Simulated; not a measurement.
# P2Fe2Se6, PBE: a self-consistent calculation at fixed positions

Program: an electronic-structure code (development build), plane waves with its own PAW datasets. The cell is a known structure type with other elements put in, at an estimated volume. It was generated, and needn't be a real material.

## Input

Lengths are in Å, energies in eV and positions fractional. Keys for the starting density, mixing and convergence are left out.

```yaml
crystal:
  lattice:
    - [6.271729, 0.0, 0.0]
    - [3.135864, -5.432539, 0.0]
    - [2.116502, 0.0, -6.837336]
  atoms:
    - { symbol: P, position: [0.0571, 0.0, 0.8292] }
    - { symbol: P, position: [0.9429, 0.0, 0.1708] }
    - { symbol: Fe, position: [0.3328, 0.3344, 0.0] }
    - { symbol: Fe, position: [0.6672, 0.6656, 0.0] }
    - { symbol: Se, position: [0.7508, 0.0, 0.7526] }
    - { symbol: Se, position: [0.2492, 0.0, 0.2474] }
    - { symbol: Se, position: [0.414, 0.6682, 0.7521] }
    - { symbol: Se, position: [0.9178, 0.6682, 0.2479] }
    - { symbol: Se, position: [0.586, 0.3318, 0.2479] }
    - { symbol: Se, position: [0.0822, 0.3318, 0.7521] }
kpoints:
  mp_grid: { grid: [4, 4, 3], shift: [0.0, 0.0, 0.0] }
magnetization:
  spin_polarized: false
scf:
  occupations: { method: fermi_dirac }
  lower_state_search: "off"
hamiltonian:
  pseudopotentials: { kind: paw }
  xc: pbe
basis:
  ecutwfc: 420
```

## Result

- Free energy: -43285.7241 eV per cell, -4328.5724 eV per atom (its zero depends on the PAW datasets)
- Energy extrapolated to zero smearing: -43285.5416 eV per cell
- Valence electrons: 138
- k-points at the start of the run: 17
- Spin: not polarised

Electrons near each atom are the smooth valence density's integral over a sphere (radii in Å: P 1.39, Fe 1.40, Se 1.40). The spheres may overlap, only waves up to 11 Å⁻¹ are summed, and the values aren't ionic charges.

| Atom | Electrons |
|---|---|
| P 1 | 5.24 |
| P 2 | 5.24 |
| Fe 3 | 15.21 |
| Fe 4 | 15.21 |
| Se 5 | 15.07 |
| Se 6 | 15.07 |
| Se 7 | 15.07 |
| Se 8 | 15.07 |
| Se 9 | 15.07 |
| Se 10 | 15.07 |

Long-wave Fourier components of the smooth valence density, as the integral over the cell of the density times exp(-iG·r), in electrons:

| h k l | d, Å | Re | Im |
|---|---|---|---|
| 0 0 1 | 6.837 | 34.8 | 0.00 |
| 0 1 0 | 5.433 | -6.87 | 0.00 |
| 1 0 0 | 5.247 | -7.11 | 0.00 |
| 1 1 0 | 5.247 | -7.11 | 0.00 |
| 1 0 1 | 4.807 | -8.62 | 0.00 |
| 1 1 1 | 4.807 | -8.62 | 0.00 |
| 0 1 1 | 4.253 | -10.6 | 0.00 |
| 0 1 -1 | 4.253 | -10.6 | 0.00 |
| 1 0 -1 | 3.723 | -12.1 | 0.00 |
| 1 1 -1 | 3.723 | -12.1 | 0.00 |
| 0 0 2 | 3.419 | -47.9 | 0.00 |
| 1 0 2 | 3.279 | -13.2 | 0.00 |
| 1 1 2 | 3.279 | -13.2 | 0.00 |
| 2 1 1 | 3.102 | 26.6 | 0.00 |

This state isn't known to be the ground state. Spin polarisation was switched off, and a magnetic state may lie much lower.
